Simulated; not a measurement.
# La2Se2Ga2, a composed functional: a self-consistent calculation at fixed positions

Program: an electronic-structure code (development build), plane waves with its own PAW datasets. The cell is a known structure type with other elements put in, at an estimated volume. It was generated, and needn't be a real material.

## Input

Lengths are in Å, energies in eV and positions fractional. Keys for the starting density, mixing and convergence are left out.

```yaml
crystal:
  lattice:
    - [4.316953, 0.0, 0.0]
    - [0.0, 4.316953, 0.0]
    - [0.0, 0.0, 7.477217]
  atoms:
    - { symbol: La, position: [0.25, 0.25, 0.23005] }
    - { symbol: La, position: [0.75, 0.75, 0.76995] }
    - { symbol: Se, position: [0.25, 0.25, 0.6504] }
    - { symbol: Se, position: [0.75, 0.75, 0.3496] }
    - { symbol: Ga, position: [0.75, 0.25, 0.0] }
    - { symbol: Ga, position: [0.25, 0.75, 0.0] }
kpoints:
  mp_grid: { grid: [3, 3, 1], shift: [0, 0, 0] }
magnetization:
  spin_polarized: false
scf:
  occupations: { method: fermi_dirac }
hamiltonian:
  pseudopotentials: { kind: paw }
  xc: { exchange: pbe, correlation: pbe, exx: { coeff: 0.224 } }
basis:
  ecutwfc: 420
```

## Result

The hybrid ran on the mesh above. Its free energy and density were then corrected to a 4×4×3 mesh, by adding the change that a PBE run showed between the two meshes.

- Free energy: -31017.9727 eV per cell, -5169.6621 eV per atom (its zero depends on the PAW datasets)
- Valence electrons: 80
- k-points at the start of the run: 3
- Spin: not polarised

Electrons near each atom are the smooth valence density's integral over a sphere (radii in Å: La 1.40, Se 1.40, Ga 1.40). The spheres may overlap, only waves up to 11 Å⁻¹ are summed, and the values aren't ionic charges.

| Atom | Electrons |
|---|---|
| La 1 | 8.33 |
| La 2 | 8.33 |
| Se 3 | 15.00 |
| Se 4 | 15.00 |
| Ga 5 | 12.19 |
| Ga 6 | 12.19 |

Long-wave Fourier components of the smooth valence density, as its integral over the cell times exp(-iG·r), in electrons:

| h k l | d, Å | Re | Im |
|---|---|---|---|
| 0 0 1 | 7.477 | 8.98 | 0.00 |
| 0 0 2 | 3.739 | 1.96 | 0.00 |
| 0 1 1 | 3.739 | 9.19 | 0.00 |
| 0 1 -1 | 3.739 | -9.19 | 0.00 |
| 1 0 1 | 3.739 | 9.19 | 0.00 |
| 1 0 -1 | 3.739 | -9.19 | 0.00 |
| 1 1 0 | 3.053 | -12.0 | 0.00 |
| 1 -1 0 | 3.053 | 12.0 | 0.00 |
| 0 1 2 | 2.826 | -21.7 | 0.00 |
| 0 1 -2 | 2.826 | 21.7 | 0.00 |
| 1 0 2 | 2.826 | -21.7 | 0.00 |
| 1 0 -2 | 2.826 | 21.7 | 0.00 |
| 1 1 1 | 2.826 | 28.8 | 0.00 |
| 1 1 -1 | 2.826 | 28.8 | 0.00 |

This state isn't known to be the ground state.
